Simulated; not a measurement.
# Pr2Se8C2Rb2, a composed functional: a self-consistent calculation at fixed positions

Program: an electronic-structure code (development build), plane waves with its own PAW datasets. The cell is a known structure type with other elements put in, at an estimated volume. It was generated, and needn't be a real material.

## Input

Lengths are in Å, energies in eV and positions fractional. Keys for the starting density, mixing and convergence are left out.

```yaml
crystal:
  lattice:
    - [6.704912, 0.0, 0.0]
    - [0.0, 6.884122, 0.0]
    - [-2.749996, 0.0, 8.385373]
  atoms:
    - { symbol: Pr, position: [0.2317, 0.9997, 0.55344] }
    - { symbol: Pr, position: [0.7683, 0.4997, 0.44656] }
    - { symbol: Se, position: [0.0097, 0.2588, 0.28353] }
    - { symbol: Se, position: [0.9903, 0.7588, 0.71647] }
    - { symbol: Se, position: [0.0327, 0.275, 0.73059] }
    - { symbol: Se, position: [0.9673, 0.775, 0.26941] }
    - { symbol: Se, position: [0.4148, 0.5346, 0.15133] }
    - { symbol: Se, position: [0.5852, 0.0346, 0.84867] }
    - { symbol: Se, position: [0.5771, 0.0852, 0.42233] }
    - { symbol: Se, position: [0.4229, 0.5852, 0.57767] }
    - { symbol: C, position: [0.2168, 0.532, 0.3182] }
    - { symbol: C, position: [0.7832, 0.032, 0.6818] }
    - { symbol: Rb, position: [0.2576, 0.0114, 0.0624] }
    - { symbol: Rb, position: [0.7424, 0.5114, 0.9376] }
kpoints:
  mp_grid: { grid: [3, 3, 2], shift: [0.5, 0.5, 0.5] }
magnetization:
  spin_polarized: false
scf:
  occupations: { method: fermi_dirac }
  lower_state_search: standard
hamiltonian:
  pseudopotentials: { kind: paw }
  xc: { exchange: r2scan, correlation: pbe }
basis:
  ecutwfc: 500
```

## Result

- Free energy: -64780.9537 eV per cell, -4627.2110 eV per atom (its zero depends on the PAW datasets)
- Energy extrapolated to zero smearing: -64780.6697 eV per cell
- Valence electrons: 180
- k-points at the start of the run: 6
- Spin: not polarised

Electrons near each atom are the smooth valence density's integral over a sphere (radii in Å: Pr 1.40, Se 1.40, C 1.06, Rb 1.40). The spheres may overlap, only waves up to 11 Å⁻¹ are summed, and the values aren't ionic charges.

| Atom | Electrons |
|---|---|
| Pr 1 | 10.28 |
| Pr 2 | 10.28 |
| Se 3 | 15.01 |
| Se 4 | 15.01 |
| Se 5 | 14.98 |
| Se 6 | 14.98 |
| Se 7 | 14.96 |
| Se 8 | 14.96 |
| Se 9 | 14.97 |
| Se 10 | 14.97 |
| C 11 | 3.23 |
| C 12 | 3.23 |
| Rb 13 | 7.48 |
| Rb 14 | 7.48 |

Long-wave Fourier components of the smooth valence density, as its integral over the cell times exp(-iG·r), in electrons:

| h k l | d, Å | Re | Im |
|---|---|---|---|
| 0 0 1 | 8.385 | -29.0 | 0.00 |
| 1 0 0 | 6.371 | 9.82 | 0.00 |
| 1 0 -1 | 6.064 | 1.76 | 0.00 |
| 0 1 1 | 5.321 | -0.85 | 15.1 |
| 0 1 -1 | 5.321 | 0.85 | -15.1 |
| 1 1 0 | 4.676 | 2.64 | 1.28 |
| 1 -1 0 | 4.676 | -2.64 | 1.28 |
| 1 1 -1 | 4.551 | -5.65 | 9.97 |
| 1 -1 -1 | 4.551 | 5.65 | 9.97 |
| 1 0 1 | 4.449 | -9.87 | 0.00 |
| 0 0 2 | 4.193 | -25.7 | 0.00 |
| 1 0 -2 | 4.145 | -16.5 | 0.00 |
| 1 1 1 | 3.736 | -2.56 | -8.75 |
| 1 -1 1 | 3.736 | 2.56 | -8.75 |

This state isn't known to be the ground state.
